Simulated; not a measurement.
# Fe4C4O12, PBE +U: a self-consistent calculation at fixed positions

Program: an electronic-structure code (development build), plane waves with its own PAW datasets. The cell matches entry 9016709 of the Crystallography Open Database, at 0.987 times its volume per atom.

## Input

Lengths are in Å, energies in eV and positions fractional. Keys for the starting density, mixing and convergence are left out.

```yaml
crystal:
  lattice:
    - [2.1636723, -1.24919598, 8.28038932]
    - [-2.1636723, 1.24919598, 4.14019466]
    - [2.1636723, 3.74758793, 0.0]
  atoms:
    - { symbol: Fe, position: [0.0, 0.0, 0.0] }
    - { symbol: Fe, position: [0.5, 0.0, 0.5] }
    - { symbol: Fe, position: [0.0, 0.5, 0.5] }
    - { symbol: Fe, position: [0.5, 0.5, 0.0] }
    - { symbol: C, position: [0.25, 0.25, 0.0] }
    - { symbol: C, position: [0.75, 0.25, 0.5] }
    - { symbol: C, position: [0.25, 0.75, 0.5] }
    - { symbol: C, position: [0.75, 0.75, 0.0] }
    - { symbol: O, position: [0.3948, 0.9604, 0.1448] }
    - { symbol: O, position: [0.8948, 0.9604, 0.6448] }
    - { symbol: O, position: [0.1052, 0.5396, 0.1448] }
    - { symbol: O, position: [0.6052, 0.5396, 0.6448] }
    - { symbol: O, position: [0.25, 0.25, 0.7104] }
    - { symbol: O, position: [0.75, 0.25, 0.2104] }
    - { symbol: O, position: [0.1052, 0.0396, 0.3552] }
    - { symbol: O, position: [0.6052, 0.0396, 0.8552] }
    - { symbol: O, position: [0.3948, 0.4604, 0.3552] }
    - { symbol: O, position: [0.8948, 0.4604, 0.8552] }
    - { symbol: O, position: [0.25, 0.75, 0.7896] }
    - { symbol: O, position: [0.75, 0.75, 0.2896] }
kpoints:
  mp_grid: { grid: [3, 5, 4], shift: [0.5, 0.5, 0.0] }
magnetization:
  spin_polarized: true
scf:
  occupations: { method: fermi_dirac, width: 0.1078 }
hamiltonian:
  pseudopotentials: { kind: paw }
  xc: pbe
  hubbard:
    projectors: all-electron-ortho-atomic
    sites: [{ species: Fe, l: d, u_eff: 2.37 }]
total_charge: -1
basis:
  ecutwfc: 420
```

## Result

- Free energy: -25699.1066 eV per cell, -1284.9553 eV per atom (its zero depends on the PAW datasets)
- Energy extrapolated to zero smearing: -25699.0333 eV per cell
- Valence electrons: 153
- k-points at the start of the run: 24
- Spin: collinear, with every site's spin moment under 0.01 μB

Electrons near each atom are the smooth valence density's integral over a sphere (radii in Å: Fe 1.40, C 1.06, O 0.95). The spheres may overlap, only waves up to 11 Å⁻¹ are summed, and the values aren't ionic charges.

| Atom | Electrons |
|---|---|
| Fe 1 | 17.81 |
| Fe 2 | 17.81 |
| Fe 3 | 17.81 |
| Fe 4 | 17.81 |
| C 5 | 6.49 |
| C 6 | 6.49 |
| C 7 | 6.49 |
| C 8 | 6.49 |
| O 9 | 6.20 |
| O 10 | 6.20 |
| O 11 | 6.20 |
| O 12 | 6.20 |
| O 13 | 6.20 |
| O 14 | 6.20 |
| O 15 | 6.20 |
| O 16 | 6.20 |
| O 17 | 6.20 |
| O 18 | 6.20 |
| O 19 | 6.20 |
| O 20 | 6.20 |

Long-wave Fourier components of the smooth valence density, as its integral over the cell times exp(-iG·r), in electrons:

| h k l | d, Å | Re | Im |
|---|---|---|---|
| 2 0 0 | 3.209 | 29.4 | 0.00 |
| 1 1 1 | 3.209 | 29.4 | 0.00 |
| 1 1 -1 | 3.209 | 29.4 | 0.00 |
| 2 2 0 | 2.391 | 53.3 | 0.00 |
| 3 1 -1 | 2.391 | 53.3 | 0.00 |
| 3 1 1 | 2.391 | 53.3 | 0.00 |
| 1 -1 -1 | 2.164 | 23.4 | 0.00 |
| 1 -1 1 | 2.164 | 23.4 | 0.00 |
| 0 0 2 | 2.164 | 23.4 | 0.00 |
| 4 2 0 | 2.070 | -8.11 | 0.00 |
| 1 2 1 | 1.918 | -27.9 | 0.00 |
| 1 2 -1 | 1.918 | 27.9 | 0.00 |
| 3 0 1 | 1.918 | -27.9 | 0.00 |
| 3 0 -1 | 1.918 | 27.9 | 0.00 |

This state isn't known to be the ground state.
